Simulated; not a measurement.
# F3RbCa, r2SCAN: a self-consistent calculation at fixed positions

Program: an electronic-structure code (development build), plane waves with its own PAW datasets. The cell matches entry 1530112 of the Crystallography Open Database, at 1.038 times its volume per atom.

## Input

Lengths are in Å, energies in eV and positions fractional. Keys for the starting density, mixing and convergence are left out.

```yaml
crystal:
  lattice:
    - [4.501063, 0.0, 0.0]
    - [0.0, 4.501063, 0.0]
    - [0.0, 0.0, 4.501063]
  atoms:
    - { symbol: F, position: [0.0, 0.5, 0.5] }
    - { symbol: F, position: [0.5, 0.0, 0.5] }
    - { symbol: F, position: [0.5, 0.5, 0.0] }
    - { symbol: Rb, position: [0.0, 0.0, 0.0] }
    - { symbol: Ca, position: [0.5, 0.5, 0.5] }
kpoints:
  mp_grid: { grid: [4, 4, 4], shift: [0.0, 0.0, 0.0] }
magnetization:
  spin_polarized: false
scf:
  occupations: { method: fermi_dirac }
  lower_state_search: "off"
hamiltonian:
  pseudopotentials: { kind: paw }
  xc: r2scan
basis:
  ecutwfc: 500
```

## Result

- Free energy: -7538.8196 eV per cell, -1507.7639 eV per atom (its zero depends on the PAW datasets)
- Energy extrapolated to zero smearing: -7538.8196 eV per cell
- Valence electrons: 40
- k-points at the start of the run: 10
- Spin: not polarised

Electrons near each atom are the smooth valence density's integral over a sphere (radii in Å: F 0.96, Rb 1.40, Ca 1.40). The spheres may overlap, only waves up to 11 Å⁻¹ are summed, and the values aren't ionic charges.

| Atom | Electrons |
|---|---|
| F 1 | 6.74 |
| F 2 | 6.74 |
| F 3 | 6.74 |
| Rb 4 | 7.44 |
| Ca 5 | 8.62 |

Long-wave Fourier components of the smooth valence density, as the integral over the cell of the density times exp(-iG·r), in electrons:

| h k l | d, Å | Re | Im |
|---|---|---|---|
| 0 0 1 | 4.501 | -7.67 | 0.00 |
| 0 1 0 | 4.501 | -7.67 | 0.00 |
| 1 0 0 | 4.501 | -7.67 | 0.00 |
| 0 1 1 | 3.183 | 4.64 | 0.00 |
| 0 1 -1 | 3.183 | 4.64 | 0.00 |
| 1 0 1 | 3.183 | 4.64 | 0.00 |
| 1 0 -1 | 3.183 | 4.64 | 0.00 |
| 1 1 0 | 3.183 | 4.64 | 0.00 |
| 1 -1 0 | 3.183 | 4.64 | 0.00 |
| 1 1 1 | 2.599 | 13.7 | 0.00 |
| 1 1 -1 | 2.599 | 13.7 | 0.00 |
| 1 -1 1 | 2.599 | 13.7 | 0.00 |
| 1 -1 -1 | 2.599 | 13.7 | 0.00 |
| 0 0 2 | 2.251 | 20.4 | 0.00 |

This state isn't known to be the ground state.
